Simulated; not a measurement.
# Se8Lu4Be2, PBE: a self-consistent calculation at fixed positions

Program: an electronic-structure code (development build), plane waves with its own PAW datasets. The cell is a known structure type with other elements put in, then strained and with its atoms displaced. It was generated, and needn't be a real material.

## Input

Lengths are in Å, energies in eV and positions fractional. Keys for the starting density, mixing and convergence are left out.

```yaml
crystal:
  lattice:
    - [0.060252, 5.382917, 4.980118]
    - [5.502554, -0.052395, 5.092766]
    - [5.488533, 5.481543, -0.038374]
  atoms:
    - { symbol: Se, position: [0.376101, 0.377234, 0.377253] }
    - { symbol: Se, position: [0.381484, 0.87615, 0.868937] }
    - { symbol: Se, position: [0.378813, 0.381381, 0.862981] }
    - { symbol: Se, position: [0.867894, 0.388554, 0.879424] }
    - { symbol: Se, position: [0.870181, 0.386057, 0.366787] }
    - { symbol: Se, position: [0.872745, 0.867537, 0.869558] }
    - { symbol: Se, position: [0.375747, 0.866222, 0.3784] }
    - { symbol: Se, position: [0.865683, 0.870299, 0.387911] }
    - { symbol: Lu, position: [0.626003, 0.622251, 0.623904] }
    - { symbol: Lu, position: [0.125103, 0.620432, 0.626731] }
    - { symbol: Lu, position: [0.620844, 0.621083, 0.131292] }
    - { symbol: Lu, position: [0.623184, 0.122363, 0.623995] }
    - { symbol: Be, position: [0.007148, 0.001179, 0.995216] }
    - { symbol: Be, position: [0.242372, 0.249615, 0.258092] }
kpoints:
  mp_grid: { grid: [3, 3, 3], shift: [0.5, 0.5, 0.0] }
magnetization:
  spin_polarized: false
scf:
  occupations: { method: fermi_dirac }
  lower_state_search: "off"
hamiltonian:
  pseudopotentials: { kind: paw }
  xc: pbe
basis:
  ecutwfc: 420
```

## Result

- Free energy: -102884.0554 eV per cell, -7348.8611 eV per atom (its zero depends on the PAW datasets)
- Energy extrapolated to zero smearing: -102884.0532 eV per cell
- Valence electrons: 232
- k-points at the start of the run: 14
- Spin: not polarised

Electrons near each atom are the smooth valence density's integral over a sphere (radii in Å: Se 1.40, Lu 1.40, Be 1.31). The spheres may overlap, only waves up to 11 Å⁻¹ are summed, and the values aren't ionic charges.

| Atom | Electrons |
|---|---|
| Se 1 | 15.35 |
| Se 2 | 15.35 |
| Se 3 | 15.33 |
| Se 4 | 15.34 |
| Se 5 | 15.34 |
| Se 6 | 15.31 |
| Se 7 | 15.32 |
| Se 8 | 15.34 |
| Lu 9 | 23.23 |
| Lu 10 | 23.24 |
| Lu 11 | 23.24 |
| Lu 12 | 23.18 |
| Be 13 | 1.60 |
| Be 14 | 1.66 |

Long-wave Fourier components of the smooth valence density, as its integral over the cell times exp(-iG·r), in electrons:

| h k l | d, Å | Re | Im |
|---|---|---|---|
| 0 1 0 | 6.211 | -34.5 | 32.9 |
| 0 0 1 | 6.184 | -32.9 | 31.5 |
| 1 1 1 | 6.123 | -32.1 | -33.5 |
| 1 0 0 | 6.032 | -32.8 | 31.8 |
| 0 1 1 | 5.465 | -1.54 | 0.13 |
| 1 0 1 | 5.457 | 2.21 | 0.04 |
| 1 1 0 | 5.054 | -1.84 | -0.15 |
| 1 1 2 | 3.878 | 1.54 | -0.17 |
| 1 -1 0 | 3.844 | 1.61 | -1.22 |
| 0 1 -1 | 3.762 | 1.53 | -2.55 |
| 1 2 1 | 3.737 | 1.68 | -1.23 |
| 1 0 -1 | 3.684 | 1.53 | 0.09 |
| 2 1 1 | 3.655 | 1.34 | 0.95 |
| 1 0 2 | 3.297 | 26.1 | 26.0 |

This state isn't known to be the ground state.
